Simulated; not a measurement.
# YCuBr3, r2SCAN: a self-consistent calculation at fixed positions

Program: an electronic-structure code (development build), plane waves with its own PAW datasets. The cell is a known structure type with other elements put in, then strained and with its atoms displaced. It was generated, and needn't be a real material.

## Input

Lengths are in Å, energies in eV and positions fractional. Keys for the starting density, mixing and convergence are left out.

```yaml
crystal:
  lattice:
    - [-0.13656, 4.742141, 0.062114]
    - [4.868205, -0.13656, -0.106865]
    - [2.496148, 2.227041, -5.708481]
  atoms:
    - { symbol: "Y", position: [0.131698, 0.120292, 0.757599] }
    - { symbol: Cu, position: [0.535965, 0.517377, 0.944167] }
    - { symbol: Br, position: [0.909383, 0.386046, 0.245164] }
    - { symbol: Br, position: [0.374134, 0.855842, 0.252887] }
    - { symbol: Br, position: [0.74437, 0.744756, 0.518677] }
kpoints:
  mp_grid: { grid: [4, 4, 3], shift: [0.5, 0.0, 0.5] }
magnetization:
  spin_polarized: false
scf:
  occupations: { method: fermi_dirac }
  lower_state_search: "off"
hamiltonian:
  pseudopotentials: { kind: paw }
  xc: r2scan
basis:
  ecutwfc: 500
```

## Result

- Free energy: -18869.8456 eV per cell, -3773.9691 eV per atom (its zero depends on the PAW datasets)
- Energy extrapolated to zero smearing: -18869.7876 eV per cell
- Valence electrons: 51
- k-points at the start of the run: 24
- Spin: not polarised

Electrons near each atom are the smooth valence density's integral over a sphere (radii in Å: Y 1.40, Cu 1.40, Br 1.40). The spheres may overlap, only waves up to 11 Å⁻¹ are summed, and the values aren't ionic charges.

| Atom | Electrons |
|---|---|
| Y 1 | 8.52 |
| Cu 2 | 18.16 |
| Br 3 | 6.09 |
| Br 4 | 6.12 |
| Br 5 | 6.14 |

Long-wave Fourier components of the smooth valence density, as its integral over the cell times exp(-iG·r), in electrons:

| h k l | d, Å | Re | Im |
|---|---|---|---|
| 0 0 1 | 5.681 | 11.5 | 3.87 |
| 0 1 1 | 4.540 | -10.9 | -3.23 |
| 1 0 0 | 4.410 | -10.9 | 2.37 |
| 0 1 0 | 4.398 | -12.1 | 2.22 |
| 1 0 1 | 4.333 | -12.0 | -2.68 |
| 1 -1 0 | 3.490 | 17.6 | -1.26 |
| 1 1 1 | 3.300 | 17.4 | 0.24 |
| 0 1 2 | 3.052 | -14.7 | -1.55 |
| 1 -1 -1 | 3.042 | 9.22 | -18.1 |
| 1 0 -1 | 2.994 | -14.7 | 2.00 |
| 0 1 -1 | 2.925 | -16.1 | -0.53 |
| 1 0 2 | 2.923 | -15.4 | 0.22 |
| 1 -1 1 | 2.910 | 12.6 | 14.0 |
| 1 1 2 | 2.869 | 11.6 | 15.7 |

This state isn't known to be the ground state.
